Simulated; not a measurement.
# B2Be4O6F2, r2SCAN: a self-consistent calculation at fixed positions

Program: an electronic-structure code (development build), plane waves with its own PAW datasets. The cell matches entry 4347898 of the Crystallography Open Database, at 1.028 times its volume per atom.

## Input

Lengths are in Å, energies in eV and positions fractional. Keys for the starting density, mixing and convergence are left out.

```yaml
crystal:
  lattice:
    - [4.484357, 0.0, 0.0]
    - [-2.242179, 3.883573, 0.0]
    - [-2.242179, 1.294524, 8.39686]
  atoms:
    - { symbol: B, position: [0.75, 0.25, 0.2501] }
    - { symbol: B, position: [0.25, 0.75, 0.7499] }
    - { symbol: Be, position: [0.43716, 0.56284, 0.31148] }
    - { symbol: Be, position: [0.06284, 0.93716, 0.18852] }
    - { symbol: Be, position: [0.56284, 0.43716, 0.68852] }
    - { symbol: Be, position: [0.93716, 0.06284, 0.81148] }
    - { symbol: O, position: [0.05878, 0.25, 0.2501] }
    - { symbol: O, position: [0.75, 0.55868, 0.2501] }
    - { symbol: O, position: [0.44132, 0.94122, 0.2501] }
    - { symbol: O, position: [0.94122, 0.75, 0.7499] }
    - { symbol: O, position: [0.25, 0.44132, 0.7499] }
    - { symbol: O, position: [0.55868, 0.05878, 0.7499] }
    - { symbol: F, position: [0.5, 0.5, 0.5] }
    - { symbol: F, position: [0.0, 0.0, 0.0] }
kpoints:
  mp_grid: { grid: [5, 5, 2], shift: [0.0, 0.0, 0.0] }
magnetization:
  spin_polarized: false
scf:
  occupations: { method: gaussian, width: 0.1647 }
  lower_state_search: "off"
hamiltonian:
  pseudopotentials: { kind: paw }
  xc: r2scan
basis:
  ecutwfc: 500
```

## Result

- Free energy: -5738.1094 eV per cell, -409.8650 eV per atom (its zero depends on the PAW datasets)
- Energy extrapolated to zero smearing: -5738.1094 eV per cell
- Valence electrons: 64
- k-points at the start of the run: 26
- Spin: not polarised

Electrons near each atom are the smooth valence density's integral over a sphere (radii in Å: B 1.15, Be 1.31, O 0.95, F 0.96). The spheres may overlap, only waves up to 11 Å⁻¹ are summed, and the values aren't ionic charges.

| Atom | Electrons |
|---|---|
| B 1 | 5.19 |
| B 2 | 5.19 |
| Be 3 | 4.59 |
| Be 4 | 4.58 |
| Be 5 | 4.59 |
| Be 6 | 4.58 |
| O 7 | 6.02 |
| O 8 | 6.02 |
| O 9 | 6.02 |
| O 10 | 6.02 |
| O 11 | 6.02 |
| O 12 | 6.02 |
| F 13 | 6.84 |
| F 14 | 6.84 |

Long-wave Fourier components of the smooth valence density, as the integral over the cell of the density times exp(-iG·r), in electrons:

| h k l | d, Å | Re | Im |
|---|---|---|---|
| 0 0 1 | 8.397 | -0.03 | 0.00 |
| 0 0 2 | 4.198 | -25.2 | 0.00 |
| 0 1 1 | 3.711 | 8.36 | 0.00 |
| 1 -1 0 | 3.711 | 8.36 | 0.00 |
| 1 0 -1 | 3.711 | 8.36 | 0.00 |
| 0 1 -1 | 3.306 | 16.7 | 0.00 |
| 1 -1 -2 | 3.306 | 16.7 | 0.00 |
| 1 0 1 | 3.306 | 16.7 | 0.00 |
| 0 0 3 | 2.799 | 0.05 | 0.00 |
| 0 1 3 | 2.446 | 12.5 | 0.00 |
| 1 -1 2 | 2.446 | 12.5 | 0.00 |
| 1 0 -3 | 2.446 | 12.5 | 0.00 |
| 1 -2 -1 | 2.242 | 0.39 | 0.00 |
| 1 1 0 | 2.242 | 0.39 | 0.00 |

This state isn't known to be the ground state.
